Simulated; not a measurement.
# Pr2Ir2O8, PBE: a self-consistent calculation at fixed positions

Program: an electronic-structure code (development build), plane waves with its own PAW datasets. The cell is a known structure type with other elements put in, at an estimated volume. It was generated, and needn't be a real material.

## Input

Lengths are in Å, energies in eV and positions fractional. Keys for the starting density, mixing and convergence are left out.

```yaml
crystal:
  lattice:
    - [-0.414129, 0.0, 5.147212]
    - [5.540201, 0.0, 0.0]
    - [2.563036, 5.704906, 2.573606]
  atoms:
    - { symbol: Pr, position: [0.8798, 0.1298, 0.2404] }
    - { symbol: Pr, position: [0.1202, 0.8702, 0.7596] }
    - { symbol: Ir, position: [0.353, 0.603, 0.294] }
    - { symbol: Ir, position: [0.647, 0.397, 0.706] }
    - { symbol: O, position: [0.486, 0.2958, 0.4342] }
    - { symbol: O, position: [0.0798, 0.77, 0.4342] }
    - { symbol: O, position: [0.514, 0.7042, 0.5658] }
    - { symbol: O, position: [0.9202, 0.23, 0.5658] }
    - { symbol: O, position: [0.7846, 0.4446, 0.9106] }
    - { symbol: O, position: [0.3048, 0.1448, 0.9106] }
    - { symbol: O, position: [0.2154, 0.5554, 0.0894] }
    - { symbol: O, position: [0.6952, 0.8552, 0.0894] }
kpoints:
  mp_grid: { grid: [4, 4, 3], shift: [0.5, 0.5, 0.0] }
magnetization:
  spin_polarized: false
scf:
  occupations: { method: gaussian, width: 0.1276 }
  lower_state_search: "off"
hamiltonian:
  pseudopotentials: { kind: paw }
  xc: pbe
basis:
  ecutwfc: 420
```

## Result

- Free energy: -42278.4676 eV per cell, -3523.2056 eV per atom (its zero depends on the PAW datasets)
- Energy extrapolated to zero smearing: -42278.3476 eV per cell
- Valence electrons: 108
- k-points at the start of the run: 24
- Spin: not polarised

Electrons near each atom are the smooth valence density's integral over a sphere (radii in Å: Pr 1.40, Ir 1.40, O 0.95). The spheres may overlap, only waves up to 11 Å⁻¹ are summed, and the values aren't ionic charges.

| Atom | Electrons |
|---|---|
| Pr 1 | 10.34 |
| Pr 2 | 10.34 |
| Ir 3 | 16.60 |
| Ir 4 | 16.60 |
| O 5 | 5.67 |
| O 6 | 5.67 |
| O 7 | 5.67 |
| O 8 | 5.67 |
| O 9 | 5.70 |
| O 10 | 5.70 |
| O 11 | 5.70 |
| O 12 | 5.70 |

Long-wave Fourier components of the smooth valence density, as its integral over the cell times exp(-iG·r), in electrons:

| h k l | d, Å | Re | Im |
|---|---|---|---|
| 0 0 1 | 5.705 | -8.05 | 0.00 |
| 0 1 0 | 4.971 | -14.4 | 0.00 |
| 0 1 1 | 4.971 | 14.4 | 0.00 |
| 1 0 0 | 4.692 | -5.72 | 0.00 |
| 1 0 1 | 4.692 | -5.72 | 0.00 |
| 1 -1 1 | 3.234 | 33.7 | 0.00 |
| 1 -1 -1 | 3.234 | -33.7 | 0.00 |
| 0 1 2 | 3.132 | 5.11 | 0.00 |
| 0 1 -1 | 3.132 | -5.11 | 0.00 |
| 1 0 2 | 3.059 | 13.2 | 0.00 |
| 1 0 -1 | 3.059 | 13.2 | 0.00 |
| 1 1 0 | 3.058 | 30.1 | 0.00 |
| 1 1 2 | 3.058 | -30.1 | 0.00 |
| 0 0 2 | 2.853 | -6.86 | 0.00 |

This state isn't known to be the ground state.
